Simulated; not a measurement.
# Mo2Cr8Nb4, PBE: a self-consistent calculation at fixed positions

Program: an electronic-structure code (development build), plane waves with its own PAW datasets. The cell is disordered. It was generated, and needn't be a real material.

## Input

Lengths are in Å, energies in eV and positions fractional. Keys for the starting density, mixing and convergence are left out.

```yaml
crystal:
  lattice:
    - [5.977869, -0.69894, -0.878837]
    - [-0.160796, 5.713363, 0.680577]
    - [-1.797944, -0.376611, 7.484302]
  atoms:
    - { symbol: Mo, position: [0.096366, 0.578089, 0.998474] }
    - { symbol: Mo, position: [0.158413, 0.42615, 0.696954] }
    - { symbol: Cr, position: [0.489287, 0.344675, 0.576139] }
    - { symbol: Cr, position: [0.477257, 0.433508, 0.246441] }
    - { symbol: Cr, position: [0.340098, 0.982877, 0.731041] }
    - { symbol: Cr, position: [0.155373, 0.138443, 0.976153] }
    - { symbol: Cr, position: [0.756946, 0.224233, 0.970104] }
    - { symbol: Cr, position: [0.919553, 0.776566, 0.669406] }
    - { symbol: Cr, position: [0.781105, 0.147241, 0.494068] }
    - { symbol: Cr, position: [0.897877, 0.652278, 0.340967] }
    - { symbol: Nb, position: [0.083499, 0.160826, 0.311757] }
    - { symbol: Nb, position: [0.518046, 0.886763, 0.117653] }
    - { symbol: Nb, position: [0.38705, 0.807962, 0.435451] }
    - { symbol: Nb, position: [0.622813, 0.647798, 0.855891] }
kpoints:
  mp_grid: { grid: [3, 3, 3], shift: [0.0, 0.0, 0.5] }
magnetization:
  spin_polarized: false
scf:
  occupations: { method: fermi_dirac }
  lower_state_search: "off"
hamiltonian:
  pseudopotentials: { kind: paw }
  xc: pbe
basis:
  ecutwfc: 420
```

## Result

- Free energy: -55130.5436 eV per cell, -3937.8960 eV per atom (its zero depends on the PAW datasets)
- Energy extrapolated to zero smearing: -55130.1670 eV per cell
- Valence electrons: 192
- k-points at the start of the run: 14
- Spin: not polarised

Electrons near each atom are the smooth valence density's integral over a sphere (radii in Å: Mo 1.40, Cr 1.40, Nb 1.40). The spheres may overlap, only waves up to 11 Å⁻¹ are summed, and the values aren't ionic charges.

| Atom | Electrons |
|---|---|
| Mo 1 | 12.67 |
| Mo 2 | 12.64 |
| Cr 3 | 13.51 |
| Cr 4 | 13.36 |
| Cr 5 | 13.40 |
| Cr 6 | 13.37 |
| Cr 7 | 13.33 |
| Cr 8 | 13.41 |
| Cr 9 | 13.32 |
| Cr 10 | 13.12 |
| Nb 11 | 11.24 |
| Nb 12 | 11.41 |
| Nb 13 | 11.26 |
| Nb 14 | 11.40 |

Long-wave Fourier components of the smooth valence density, as its integral over the cell times exp(-iG·r), in electrons:

| h k l | d, Å | Re | Im |
|---|---|---|---|
| 0 0 1 | 7.177 | -4.35 | 8.28 |
| 0 1 0 | 5.682 | -3.24 | -6.47 |
| 1 0 0 | 5.608 | -1.73 | -5.48 |
| 1 0 -1 | 5.469 | -1.48 | -8.67 |
| 0 1 1 | 4.491 | -2.19 | 0.63 |
| 0 1 -1 | 4.420 | 1.42 | -5.51 |
| 1 -1 0 | 4.309 | 2.40 | -3.08 |
| 1 -1 -1 | 4.277 | -13.0 | 13.2 |
| 1 0 1 | 3.807 | 10.3 | -1.39 |
| 1 1 0 | 3.735 | -3.99 | -1.82 |
| 1 0 -2 | 3.679 | 13.4 | 2.72 |
| 1 1 -1 | 3.673 | -3.30 | -8.65 |
| 0 0 2 | 3.588 | 6.27 | 2.71 |
| 1 -1 1 | 3.300 | 2.05 | 5.86 |

This state isn't known to be the ground state.
